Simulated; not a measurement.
# UBr4O4K2, RPBE +U: a self-consistent calculation at fixed positions

Program: an electronic-structure code (development build), plane waves with its own PAW datasets. The cell matches entry 4326618 of the Crystallography Open Database, at 1.000 times its volume per atom.

## Input

Lengths are in Å, energies in eV and positions fractional. Keys for the starting density, mixing and convergence are left out.

```yaml
crystal:
  lattice:
    - [6.7525, 0.0, 0.0]
    - [-3.1495, 6.05452, 0.0]
    - [-1.24925, -1.24175, 7.36531]
  atoms:
    - { symbol: U, position: [0.0, 0.0, 0.0] }
    - { symbol: Br, position: [0.17568, 0.39902, 0.85341] }
    - { symbol: Br, position: [0.82432, 0.60098, 0.14659] }
    - { symbol: Br, position: [0.2206, 0.24392, 0.35314] }
    - { symbol: Br, position: [0.7794, 0.75608, 0.64686] }
    - { symbol: O, position: [0.2485, 0.9784, 0.985] }
    - { symbol: O, position: [0.7515, 0.0216, 0.015] }
    - { symbol: O, position: [0.7212, 0.2034, 0.4348] }
    - { symbol: O, position: [0.2788, 0.7966, 0.5652] }
    - { symbol: K, position: [0.42962, 0.7726, 0.25175] }
    - { symbol: K, position: [0.57038, 0.2274, 0.74825] }
kpoints:
  mp_grid: { grid: [3, 3, 3], shift: [0.0, 0.0, 0.0] }
magnetization:
  spin_polarized: false
scf:
  occupations: { method: cold, width: 0.0286 }
hamiltonian:
  pseudopotentials: { kind: paw }
  xc: rpbe
  hubbard:
    projectors: all-electron-ortho-atomic
    sites: [{ species: U, l: f, u_eff: 7.18 }]
basis:
  ecutwfc: 420
```

## Result

- Free energy: -30624.3089 eV per cell, -2784.0281 eV per atom (its zero depends on the PAW datasets)
- Energy extrapolated to zero smearing: -30624.3082 eV per cell
- Valence electrons: 84
- k-points at the start of the run: 14
- Spin: not polarised

Electrons near each atom are the smooth valence density's integral over a sphere (radii in Å: U 1.40, Br 1.40, O 0.95, K 1.40). The spheres may overlap, only waves up to 11 Å⁻¹ are summed, and the values aren't ionic charges.

| Atom | Electrons |
|---|---|
| U 1 | 12.00 |
| Br 2 | 6.09 |
| Br 3 | 6.09 |
| Br 4 | 6.01 |
| Br 5 | 6.01 |
| O 6 | 5.86 |
| O 7 | 5.86 |
| O 8 | 5.18 |
| O 9 | 5.18 |
| K 10 | 7.82 |
| K 11 | 7.82 |

Eigenvalues of the Hubbard occupation matrices (for one spin):

- U 1 5f: 0.00 0.02 0.04 0.05 0.22 0.23 0.67

Long-wave Fourier components of the smooth valence density, as the integral over the cell of the density times exp(-iG·r), in electrons:

| h k l | d, Å | Re | Im |
|---|---|---|---|
| 0 0 1 | 7.365 | 12.2 | 0.00 |
| 0 1 0 | 5.970 | 18.2 | 0.00 |
| 1 0 0 | 5.840 | 2.26 | 0.00 |
| 1 -1 0 | 5.793 | 2.45 | 0.00 |
| 1 0 -1 | 5.170 | 14.7 | 0.00 |
| 0 1 -1 | 5.068 | 5.80 | 0.00 |
| 1 -1 -1 | 4.691 | 6.50 | 0.00 |
| 1 -1 1 | 4.427 | 18.4 | 0.00 |
| 0 1 1 | 4.301 | 16.9 | 0.00 |
| 1 0 1 | 4.149 | 10.4 | 0.00 |
| 0 0 2 | 3.683 | 7.48 | 0.00 |
| 1 0 -2 | 3.485 | 6.46 | 0.00 |
| 1 1 0 | 3.431 | 6.35 | 0.00 |
| 1 1 -1 | 3.421 | 12.3 | 0.00 |

This state isn't known to be the ground state.
